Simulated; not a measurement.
# Cs2U2Cu2Se6, r2SCAN: a self-consistent calculation at fixed positions

Program: an electronic-structure code (development build), plane waves with its own PAW datasets. The cell matches entry 4320318 of the Crystallography Open Database, at 1.043 times its volume per atom.

## Input

Lengths are in Å, energies in eV and positions fractional. Keys for the starting density, mixing and convergence are left out.

```yaml
crystal:
  lattice:
    - [2.10142423, 8.00450811, 0.0]
    - [2.10142423, -8.00450811, 0.0]
    - [0.0, 0.0, -10.87022951]
  atoms:
    - { symbol: Cs, position: [0.74208, 0.25792, 0.75] }
    - { symbol: Cs, position: [0.25792, 0.74208, 0.25] }
    - { symbol: U, position: [0.0, 0.0, 0.0] }
    - { symbol: U, position: [0.0, 0.0, 0.5] }
    - { symbol: Cu, position: [0.46548, 0.53452, 0.75] }
    - { symbol: Cu, position: [0.53452, 0.46548, 0.25] }
    - { symbol: Se, position: [0.38121, 0.61879, 0.94283] }
    - { symbol: Se, position: [0.61879, 0.38121, 0.44283] }
    - { symbol: Se, position: [0.61879, 0.38121, 0.05717] }
    - { symbol: Se, position: [0.38121, 0.61879, 0.55717] }
    - { symbol: Se, position: [0.05695, 0.94305, 0.75] }
    - { symbol: Se, position: [0.94305, 0.05695, 0.25] }
kpoints:
  mp_grid: { grid: [5, 5, 2], shift: [0.5, 0.5, 0.5] }
magnetization:
  spin_polarized: false
scf:
  occupations: { method: gaussian, width: 0.0904 }
  lower_state_search: standard
hamiltonian:
  pseudopotentials: { kind: paw }
  xc: r2scan
basis:
  ecutwfc: 500
```

## Result

- Free energy: -85715.2248 eV per cell, -7142.9354 eV per atom (its zero depends on the PAW datasets)
- Energy extrapolated to zero smearing: -85715.1783 eV per cell
- Valence electrons: 180
- k-points at the start of the run: 9
- Spin: not polarised

Electrons near each atom are the smooth valence density's integral over a sphere (radii in Å: Cs 1.40, U 1.40, Cu 1.40, Se 1.40). The spheres may overlap, only waves up to 11 Å⁻¹ are summed, and the values aren't ionic charges.

| Atom | Electrons |
|---|---|
| Cs 1 | 6.71 |
| Cs 2 | 6.71 |
| U 3 | 10.74 |
| U 4 | 10.74 |
| Cu 5 | 18.47 |
| Cu 6 | 18.47 |
| Se 7 | 15.12 |
| Se 8 | 15.12 |
| Se 9 | 15.12 |
| Se 10 | 15.12 |
| Se 11 | 15.18 |
| Se 12 | 15.18 |

Long-wave Fourier components of the smooth valence density, as the integral over the cell of the density times exp(-iG·r), in electrons:

| h k l | d, Å | Re | Im |
|---|---|---|---|
| 1 -1 0 | 8.005 | 69.5 | 0.00 |
| 1 -1 1 | 6.446 | -14.9 | 0.00 |
| 1 -1 -1 | 6.446 | 14.9 | 0.00 |
| 0 0 2 | 5.435 | -12.4 | 0.00 |
| 1 -1 2 | 4.497 | -19.2 | 0.00 |
| 1 -1 -2 | 4.497 | -19.2 | 0.00 |
| 0 1 0 | 4.065 | -30.0 | 0.00 |
| 1 0 0 | 4.065 | -30.0 | 0.00 |
| 2 -2 0 | 4.002 | -1.13 | 0.00 |
| 0 1 1 | 3.808 | -18.7 | 0.00 |
| 0 1 -1 | 3.808 | 18.7 | 0.00 |
| 1 0 1 | 3.808 | 18.7 | 0.00 |
| 1 0 -1 | 3.808 | -18.7 | 0.00 |
| 2 -2 1 | 3.756 | -4.03 | 0.00 |

This state isn't known to be the ground state.
